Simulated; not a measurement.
# Cd3F8, PBEsol: a self-consistent calculation at fixed positions

Program: an electronic-structure code (development build), plane waves with its own PAW datasets. The cell is a crystal's, with a point defect. It was generated, and needn't be a real material.

## Input

Lengths are in Å, energies in eV and positions fractional. Keys for the starting density, mixing and convergence are left out.

```yaml
crystal:
  lattice:
    - [-2.685643, -0.040082, 2.707497]
    - [2.879418, -5.497535, 2.981436]
    - [2.779771, 5.317724, 2.721462]
  atoms:
    - { symbol: Cd, position: [0.992493, 0.497551, 0.488912] }
    - { symbol: Cd, position: [0.489182, 0.979523, 0.483897] }
    - { symbol: Cd, position: [0.474053, 0.50435, 0.000738] }
    - { symbol: F, position: [0.967973, 0.120947, 0.379043] }
    - { symbol: F, position: [0.006114, 0.630697, 0.866263] }
    - { symbol: F, position: [0.528244, 0.131844, 0.874143] }
    - { symbol: F, position: [0.468738, 0.629914, 0.380818] }
    - { symbol: F, position: [0.016389, 0.374508, 0.145055] }
    - { symbol: F, position: [0.021713, 0.880651, 0.625447] }
    - { symbol: F, position: [0.490634, 0.379425, 0.624983] }
    - { symbol: F, position: [0.468985, 0.871469, 0.114745] }
kpoints:
  mp_grid: { grid: [5, 3, 3], shift: [0.0, 0.0, 0.0] }
magnetization:
  spin_polarized: false
scf:
  occupations: { method: fermi_dirac }
  lower_state_search: "off"
hamiltonian:
  pseudopotentials: { kind: paw }
  xc: pbesol
total_charge: 1
basis:
  ecutwfc: 420
```

## Result

- Free energy: -30952.9339 eV per cell, -2813.9031 eV per atom (its zero depends on the PAW datasets)
- Energy extrapolated to zero smearing: -30952.6392 eV per cell
- Valence electrons: 115
- k-points at the start of the run: 23
- Spin: not polarised

Electrons near each atom are the smooth valence density's integral over a sphere (radii in Å: Cd 1.40, F 0.96). The spheres may overlap, only waves up to 11 Å⁻¹ are summed, and the values aren't ionic charges.

| Atom | Electrons |
|---|---|
| Cd 1 | 18.45 |
| Cd 2 | 18.40 |
| Cd 3 | 18.36 |
| F 4 | 6.50 |
| F 5 | 6.51 |
| F 6 | 6.37 |
| F 7 | 6.62 |
| F 8 | 6.54 |
| F 9 | 6.50 |
| F 10 | 6.57 |
| F 11 | 6.41 |

Long-wave Fourier components of the smooth valence density, as its integral over the cell times exp(-iG·r), in electrons:

| h k l | d, Å | Re | Im |
|---|---|---|---|
| 0 1 0 | 6.590 | -17.9 | 2.79 |
| 0 0 1 | 6.307 | -18.5 | -2.77 |
| 0 1 -1 | 5.403 | -16.0 | -0.99 |
| 0 1 1 | 4.014 | -15.1 | -1.14 |
| 1 0 0 | 3.813 | -14.7 | -4.90 |
| 0 2 -1 | 3.344 | -15.9 | -2.21 |
| 1 1 0 | 3.327 | -10.1 | 0.04 |
| 0 2 0 | 3.295 | 41.5 | 3.29 |
| 1 -1 0 | 3.274 | -16.7 | 4.78 |
| 1 0 -1 | 3.272 | -13.6 | -1.78 |
| 1 0 1 | 3.254 | -15.5 | -1.91 |
| 0 1 -2 | 3.231 | -12.0 | 1.98 |
| 0 0 2 | 3.154 | 40.4 | 4.70 |
| 1 1 -1 | 3.146 | 40.9 | 2.80 |

This state isn't known to be the ground state.
